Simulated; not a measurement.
# RhSi2, r2SCAN: a self-consistent calculation at fixed positions

Program: an electronic-structure code (development build), plane waves with its own PAW datasets. The system is an isolated atom, molecule or cluster in a periodic box.

## Input

Lengths are in Å, energies in eV and positions fractional. Keys for the starting density, mixing and convergence are left out.

```yaml
crystal:
  lattice:
    - [9.664622, 0.0, 0.0]
    - [0.0, 10.304494, 0.0]
    - [0.0, 0.0, 9.422714]
  atoms:
    - { symbol: Rh, position: [0.399759624, 0.412963733, 0.528022351], spin: 1 }
    - { symbol: Si, position: [0.404417381, 0.625063999, 0.589977403] }
    - { symbol: Si, position: [0.600240376, 0.374936001, 0.410022597] }
kpoints:
  mp_grid: { grid: [1, 1, 1], shift: [0.0, 0.0, 0.0] }
magnetization:
  spin_polarized: true
scf:
  occupations: { method: fermi_dirac }
hamiltonian:
  pseudopotentials: { kind: paw }
  xc: r2scan
basis:
  ecutwfc: 500
```

## Result

- Free energy: -7685.9596 eV per cell, -2561.9865 eV per atom (its zero depends on the PAW datasets)
- Energy extrapolated to zero smearing: -7685.9354 eV per cell
- Valence electrons: 25
- k-points at the start of the run: 1
- Spin: collinear
- Total spin moment of the cell: about 1.0 μB

Electrons near each atom are the smooth valence density's integral over a sphere (radii in Å: Rh 1.40, Si 1.40). The spheres may overlap, only waves up to 11 Å⁻¹ are summed, and the values aren't ionic charges. The spin moments are the program's own, from other spheres that don't overlap.

| Atom | Electrons | Spin moment, μB |
|---|---|---|
| Rh 1 | 16.22 | -0.16 |
| Si 2 | 2.91 | 0.14 |
| Si 3 | 2.90 | 0.14 |

Long-wave Fourier components of the smooth valence density, as its integral over the cell times exp(-iG·r), in electrons:

| h k l | d, Å | Re | Im |
|---|---|---|---|
| 0 1 0 | 10.305 | -19.0 | -8.44 |
| 1 0 0 | 9.665 | -18.9 | -9.41 |
| 0 0 1 | 9.423 | -21.7 | 2.80 |
| 1 1 0 | 7.049 | 12.2 | 14.3 |
| 1 -1 0 | 7.049 | 16.5 | 1.26 |
| 0 1 1 | 6.954 | 15.8 | 5.59 |
| 0 1 -1 | 6.954 | 17.7 | 10.1 |
| 1 0 1 | 6.747 | 20.0 | 6.55 |
| 1 0 -1 | 6.747 | 13.1 | 11.1 |
| 1 1 1 | 5.644 | -12.1 | -12.3 |
| 1 1 -1 | 5.644 | -8.35 | -14.4 |
| 1 -1 1 | 5.644 | -18.3 | 1.41 |
| 1 -1 -1 | 5.644 | -12.3 | -3.80 |
| 0 2 0 | 5.152 | 6.85 | 12.9 |

This state isn't known to be the ground state.
